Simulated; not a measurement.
# Mo2As4, PBE: a self-consistent calculation at fixed positions

Program: an electronic-structure code (development build), plane waves with its own PAW datasets. The cell is disordered. It was generated, and needn't be a real material.

## Input

Lengths are in Å, energies in eV and positions fractional. Keys for the starting density, mixing and convergence are left out.

```yaml
crystal:
  lattice:
    - [4.552347, -0.278876, 0.057145]
    - [-0.35, 4.80554, -0.391648]
    - [0.101624, -0.094294, 4.893737]
  atoms:
    - { symbol: Mo, position: [0.716046, 0.879953, 0.482237] }
    - { symbol: Mo, position: [0.343746, 0.08886, 0.917484] }
    - { symbol: As, position: [0.322153, 0.607885, 0.126945] }
    - { symbol: As, position: [0.043714, 0.389725, 0.62621] }
    - { symbol: As, position: [0.860222, 0.287127, 0.154744] }
    - { symbol: As, position: [0.844131, 0.733291, 0.962849] }
kpoints:
  mp_grid: { grid: [4, 4, 4], shift: [0.0, 0.5, 0.5] }
magnetization:
  spin_polarized: false
scf:
  occupations: { method: fermi_dirac, width: 0.1497 }
  lower_state_search: "off"
hamiltonian:
  pseudopotentials: { kind: paw }
  xc: pbe
basis:
  ecutwfc: 420
```

## Result

- Free energy: -29331.4653 eV per cell, -4888.5775 eV per atom (its zero depends on the PAW datasets)
- Energy extrapolated to zero smearing: -29331.2648 eV per cell
- Valence electrons: 88
- k-points at the start of the run: 32
- Spin: not polarised

Electrons near each atom are the smooth valence density's integral over a sphere (radii in Å: Mo 1.40, As 1.40). The spheres may overlap, only waves up to 11 Å⁻¹ are summed, and the values aren't ionic charges.

| Atom | Electrons |
|---|---|
| Mo 1 | 12.56 |
| Mo 2 | 12.65 |
| As 3 | 14.42 |
| As 4 | 14.19 |
| As 5 | 14.48 |
| As 6 | 14.57 |

Long-wave Fourier components of the smooth valence density, as its integral over the cell times exp(-iG·r), in electrons:

| h k l | d, Å | Re | Im |
|---|---|---|---|
| 0 0 1 | 4.869 | 17.9 | -3.28 |
| 0 1 0 | 4.768 | -6.42 | 1.77 |
| 1 0 0 | 4.519 | 13.0 | 6.77 |
| 0 1 -1 | 3.587 | -4.18 | -0.86 |
| 1 -1 0 | 3.519 | -5.80 | 16.4 |
| 1 0 1 | 3.348 | 1.26 | -1.57 |
| 1 0 -1 | 3.278 | -7.37 | -9.92 |
| 0 1 1 | 3.251 | -0.96 | 8.96 |
| 1 1 0 | 3.084 | -16.7 | -1.92 |
| 1 -1 1 | 2.980 | 11.6 | -9.72 |
| 1 -1 -1 | 2.739 | -9.08 | -20.3 |
| 1 1 -1 | 2.665 | 6.90 | 20.1 |
| 1 1 1 | 2.550 | 6.95 | -20.8 |
| 0 0 2 | 2.435 | 13.0 | -14.9 |

This state isn't known to be the ground state.
